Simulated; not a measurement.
# Br2Li2O4H8, PBE: a self-consistent calculation at fixed positions

Program: an electronic-structure code (development build), plane waves with its own PAW datasets. The cell comes from a database entry, at a slightly scaled volume.

## Input

Lengths are in Å, energies in eV and positions fractional. Keys for the starting density, mixing and convergence are left out.

```yaml
crystal:
  lattice:
    - [5.343364, 0.0, 0.0]
    - [2.667579, 5.871661, 0.0]
    - [0.893908, 2.737495, 5.780705]
  atoms:
    - { symbol: Br, position: [0.25544, 0.12204, 0.23322] }
    - { symbol: Br, position: [0.74456, 0.87796, 0.76678] }
    - { symbol: Li, position: [0.309, 0.378, 0.483] }
    - { symbol: Li, position: [0.691, 0.622, 0.517] }
    - { symbol: O, position: [0.9858, 0.7182, 0.2951] }
    - { symbol: O, position: [0.0142, 0.2818, 0.7049] }
    - { symbol: O, position: [0.6131, 0.4807, 0.2914] }
    - { symbol: O, position: [0.3869, 0.5193, 0.7086] }
    - { symbol: H, position: [0.978946, 0.862133, 0.315071] }
    - { symbol: H, position: [0.021054, 0.137867, 0.684929] }
    - { symbol: H, position: [0.808113, 0.371732, 0.301509] }
    - { symbol: H, position: [0.191887, 0.628268, 0.698491] }
    - { symbol: H, position: [0.58352, 0.622471, 0.138905] }
    - { symbol: H, position: [0.41648, 0.377529, 0.861095] }
    - { symbol: H, position: [0.967163, 0.779301, 0.127484] }
    - { symbol: H, position: [0.032837, 0.220699, 0.872516] }
kpoints:
  mp_grid: { grid: [4, 4, 3], shift: [0.5, 0.5, 0.5] }
magnetization:
  spin_polarized: false
scf:
  occupations: { method: cold, width: 0.0389 }
  lower_state_search: "off"
hamiltonian:
  pseudopotentials: { kind: paw }
  xc: pbe
basis:
  ecutwfc: 420
```

## Result

- Free energy: -8381.1850 eV per cell, -523.8241 eV per atom (its zero depends on the PAW datasets)
- Energy extrapolated to zero smearing: -8381.1850 eV per cell
- Valence electrons: 52
- k-points at the start of the run: 24
- Spin: not polarised

Electrons near each atom are the smooth valence density's integral over a sphere (radii in Å: Br 1.40, Li 1.40, O 0.95, H 0.66). The spheres may overlap, only waves up to 11 Å⁻¹ are summed, and the values aren't ionic charges.

| Atom | Electrons |
|---|---|
| Br 1 | 6.10 |
| Br 2 | 6.10 |
| Li 3 | 3.00 |
| Li 4 | 3.00 |
| O 5 | 6.01 |
| O 6 | 6.01 |
| O 7 | 6.00 |
| O 8 | 6.00 |
| H 9 | 1.02 |
| H 10 | 1.02 |
| H 11 | 1.03 |
| H 12 | 1.03 |
| H 13 | 1.02 |
| H 14 | 1.02 |
| H 15 | 1.02 |
| H 16 | 1.02 |

Long-wave Fourier components of the smooth valence density, as its integral over the cell times exp(-iG·r), in electrons:

| h k l | d, Å | Re | Im |
|---|---|---|---|
| 0 0 1 | 5.781 | -8.80 | 0.00 |
| 0 1 0 | 5.307 | -9.83 | 0.00 |
| 0 1 1 | 5.162 | 10.3 | 0.00 |
| 1 0 0 | 4.857 | 2.54 | 0.00 |
| 1 1 0 | 4.607 | -1.26 | 0.00 |
| 1 1 1 | 4.342 | -2.90 | 0.00 |
| 1 0 -1 | 3.824 | -0.36 | 0.00 |
| 1 0 1 | 3.622 | 1.03 | 0.00 |
| 0 1 -1 | 3.273 | 1.61 | 0.00 |
| 0 1 2 | 3.172 | -0.55 | 0.00 |
| 1 2 1 | 3.148 | 1.97 | 0.00 |
| 1 -1 -1 | 3.060 | 17.7 | 0.00 |
| 1 -1 0 | 3.033 | 13.7 | 0.00 |
| 0 2 1 | 2.934 | -5.66 | 0.00 |

This state isn't known to be the ground state.
